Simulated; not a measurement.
# Rh2Ho2, PBE: a self-consistent calculation at fixed positions

Program: an electronic-structure code (development build), plane waves with its own PAW datasets. The cell matches entry 1523385 of the Crystallography Open Database, at 1.033 times its volume per atom.

## Input

Lengths are in Å, energies in eV and positions fractional. Keys for the starting density, mixing and convergence are left out.

```yaml
crystal:
  lattice:
    - [3.41379298, 0.0, 3.41379298]
    - [0.0, 3.41379298, 0.0]
    - [3.41379298, 0.0, -3.41379298]
  atoms:
    - { symbol: Rh, position: [0.0, 0.5, 0.5] }
    - { symbol: Rh, position: [0.5, 0.5, 0.0] }
    - { symbol: Ho, position: [0.0, 0.0, 0.0] }
    - { symbol: Ho, position: [0.5, 0.0, 0.5] }
kpoints:
  mp_grid: { grid: [4, 5, 4], shift: [0.0, 0.0, 0.0] }
magnetization:
  spin_polarized: true
scf:
  occupations: { method: cold, width: 0.0166 }
hamiltonian:
  pseudopotentials: { kind: paw }
  xc: pbe
basis:
  ecutwfc: 420
```

## Result

- Free energy: -35447.2420 eV per cell, -8861.8105 eV per atom (its zero depends on the PAW datasets)
- Energy extrapolated to zero smearing: -35447.2419 eV per cell
- Valence electrons: 76
- k-points at the start of the run: 42 (the crystal's symmetry wasn't imposed)
- Spin: collinear
- Total spin moment of the cell: about 7.7 μB

Electrons near each atom are the smooth valence density's integral over a sphere (radii in Å: Rh 1.40, Ho 1.40). The spheres may overlap, only waves up to 11 Å⁻¹ are summed, and the values aren't ionic charges. The spin moments are the program's own, from other spheres that don't overlap.

| Atom | Electrons | Spin moment, μB |
|---|---|---|
| Rh 1 | 16.21 | 0.03 |
| Rh 2 | 16.21 | 0.03 |
| Ho 3 | 18.97 | 3.77 |
| Ho 4 | 18.97 | 3.77 |

Long-wave Fourier components of the smooth valence density, as its integral over the cell times exp(-iG·r), in electrons:

| h k l | d, Å | Re | Im |
|---|---|---|---|
| 0 1 0 | 3.414 | 5.54 | 0.00 |
| 1 0 1 | 3.414 | 5.53 | 0.00 |
| 1 0 -1 | 3.414 | 5.53 | 0.00 |
| 0 0 2 | 2.414 | 39.9 | 0.00 |
| 1 1 1 | 2.414 | 39.8 | 0.00 |
| 1 1 -1 | 2.414 | 39.8 | 0.00 |
| 1 -1 1 | 2.414 | 39.8 | 0.00 |
| 1 -1 -1 | 2.414 | 39.8 | 0.00 |
| 2 0 0 | 2.414 | 39.9 | 0.00 |
| 0 1 2 | 1.971 | 5.40 | 0.00 |
| 0 1 -2 | 1.971 | 5.40 | 0.00 |
| 2 1 0 | 1.971 | 5.40 | 0.00 |
| 2 -1 0 | 1.971 | 5.40 | 0.00 |
| 0 2 0 | 1.707 | 24.9 | 0.00 |

This state isn't known to be the ground state. An open f shell has many self-consistent states, and a run often ends in a higher one.
